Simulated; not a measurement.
# SnPd2Sc, PBE: a self-consistent calculation at fixed positions

Program: an electronic-structure code (development build), plane waves with its own PAW datasets. The cell is strained, with displaced atoms. It was generated, and needn't be a real material.

## Input

Lengths are in Å, energies in eV and positions fractional. Keys for the starting density, mixing and convergence are left out.

```yaml
crystal:
  lattice:
    - [0.082464, 3.231363, 3.344115]
    - [3.310744, 0.011008, 3.41557]
    - [3.23365, 3.225724, 0.088103]
  atoms:
    - { symbol: Sn, position: [0.44149, 0.502287, 0.567192] }
    - { symbol: Pd, position: [0.253471, 0.251131, 0.241641] }
    - { symbol: Pd, position: [0.793649, 0.765576, 0.768038] }
    - { symbol: Sc, position: [0.018519, 0.023872, 0.955693] }
kpoints:
  mp_grid: { grid: [5, 5, 5], shift: [0.5, 0.0, 0.0] }
magnetization:
  spin_polarized: false
scf:
  occupations: { method: fermi_dirac, width: 0.1089 }
  lower_state_search: "off"
hamiltonian:
  pseudopotentials: { kind: paw }
  xc: pbe
basis:
  ecutwfc: 420
```

## Result

- Free energy: -22108.1868 eV per cell, -5527.0467 eV per atom (its zero depends on the PAW datasets)
- Energy extrapolated to zero smearing: -22108.1507 eV per cell
- Valence electrons: 61
- k-points at the start of the run: 63
- Spin: not polarised

Electrons near each atom are the smooth valence density's integral over a sphere (radii in Å: Sn 1.40, Pd 1.40, Sc 1.40). The spheres may overlap, only waves up to 11 Å⁻¹ are summed, and the values aren't ionic charges.

| Atom | Electrons |
|---|---|
| Sn 1 | 12.55 |
| Pd 2 | 17.46 |
| Pd 3 | 17.51 |
| Sc 4 | 9.69 |

Long-wave Fourier components of the smooth valence density, as the integral over the cell of the density times exp(-iG·r), in electrons:

| h k l | d, Å | Re | Im |
|---|---|---|---|
| 1 1 1 | 3.835 | -8.92 | 2.37 |
| 0 1 0 | 3.818 | -1.06 | -1.05 |
| 1 0 0 | 3.710 | 1.80 | -4.80 |
| 0 0 1 | 3.702 | 0.62 | 5.90 |
| 1 1 0 | 3.333 | -9.38 | 6.24 |
| 0 1 1 | 3.228 | -9.90 | -0.79 |
| 1 0 1 | 3.223 | -8.47 | 4.93 |
| 1 2 1 | 2.377 | 28.4 | -6.19 |
| 2 1 1 | 2.323 | 26.4 | -4.90 |
| 0 1 -1 | 2.311 | 28.1 | 0.03 |
| 1 1 2 | 2.283 | 26.1 | -5.84 |
| 1 -1 0 | 2.279 | 28.0 | 0.74 |
| 1 0 -1 | 2.264 | 26.0 | 0.39 |
| 2 2 1 | 2.028 | 4.55 | -5.17 |

This state isn't known to be the ground state.
